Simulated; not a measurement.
# H4Se2, PBE: a self-consistent calculation at fixed positions

Program: an electronic-structure code (development build), plane waves with its own PAW datasets. The cell is strained, with displaced atoms. It was generated, and needn't be a real material.

## Input

Lengths are in Å, energies in eV and positions fractional. Keys for the starting density, mixing and convergence are left out.

```yaml
crystal:
  lattice:
    - [-2.914464, -0.031943, 2.910898]
    - [2.879242, -0.040486, 2.875677]
    - [-0.008544, 5.768307, -0.072429]
  atoms:
    - { symbol: H, position: [0.970749, 0.494084, 0.246926] }
    - { symbol: H, position: [0.478774, 0.030736, 0.762423] }
    - { symbol: H, position: [0.986253, 0.503607, 0.755789] }
    - { symbol: H, position: [0.489272, 0.004369, 0.265991] }
    - { symbol: Se, position: [0.977491, 0.999181, 0.964949] }
    - { symbol: Se, position: [0.483359, 0.504525, 0.477706] }
kpoints:
  mp_grid: { grid: [5, 5, 3], shift: [0.0, 0.0, 0.5] }
magnetization:
  spin_polarized: false
scf:
  occupations: { method: fermi_dirac }
  lower_state_search: "off"
hamiltonian:
  pseudopotentials: { kind: paw }
  xc: pbe
basis:
  ecutwfc: 420
```

## Result

- Free energy: -10994.8503 eV per cell, -1832.4751 eV per atom (its zero depends on the PAW datasets)
- Energy extrapolated to zero smearing: -10994.8213 eV per cell
- Valence electrons: 36
- k-points at the start of the run: 38
- Spin: not polarised

Electrons near each atom are the smooth valence density's integral over a sphere (radii in Å: H 0.66, Se 1.40). The spheres may overlap, only waves up to 11 Å⁻¹ are summed, and the values aren't ionic charges.

| Atom | Electrons |
|---|---|
| H 1 | 0.42 |
| H 2 | 0.43 |
| H 3 | 0.43 |
| H 4 | 0.42 |
| Se 5 | 14.53 |
| Se 6 | 14.52 |

Long-wave Fourier components of the smooth valence density, as the integral over the cell of the density times exp(-iG·r), in electrons:

| h k l | d, Å | Re | Im |
|---|---|---|---|
| 0 0 1 | 5.767 | -0.18 | 1.11 |
| 1 0 0 | 4.119 | -0.06 | 0.52 |
| 0 1 0 | 4.069 | -0.01 | 0.25 |
| 1 0 -1 | 3.377 | 23.0 | -1.35 |
| 0 1 -1 | 3.356 | 22.5 | -4.40 |
| 1 0 1 | 3.327 | 22.0 | 6.85 |
| 0 1 1 | 3.294 | 22.4 | 3.82 |
| 1 -1 0 | 2.897 | 18.7 | 2.45 |
| 1 1 0 | 2.892 | 18.8 | 2.21 |
| 0 0 2 | 2.884 | 17.4 | 7.72 |
| 1 1 -1 | 2.612 | 0.10 | -0.07 |
| 1 -1 1 | 2.592 | -0.17 | 0.78 |
| 1 -1 -1 | 2.585 | -0.14 | -0.77 |
| 1 1 1 | 2.560 | -0.55 | 1.38 |

This state isn't known to be the ground state.
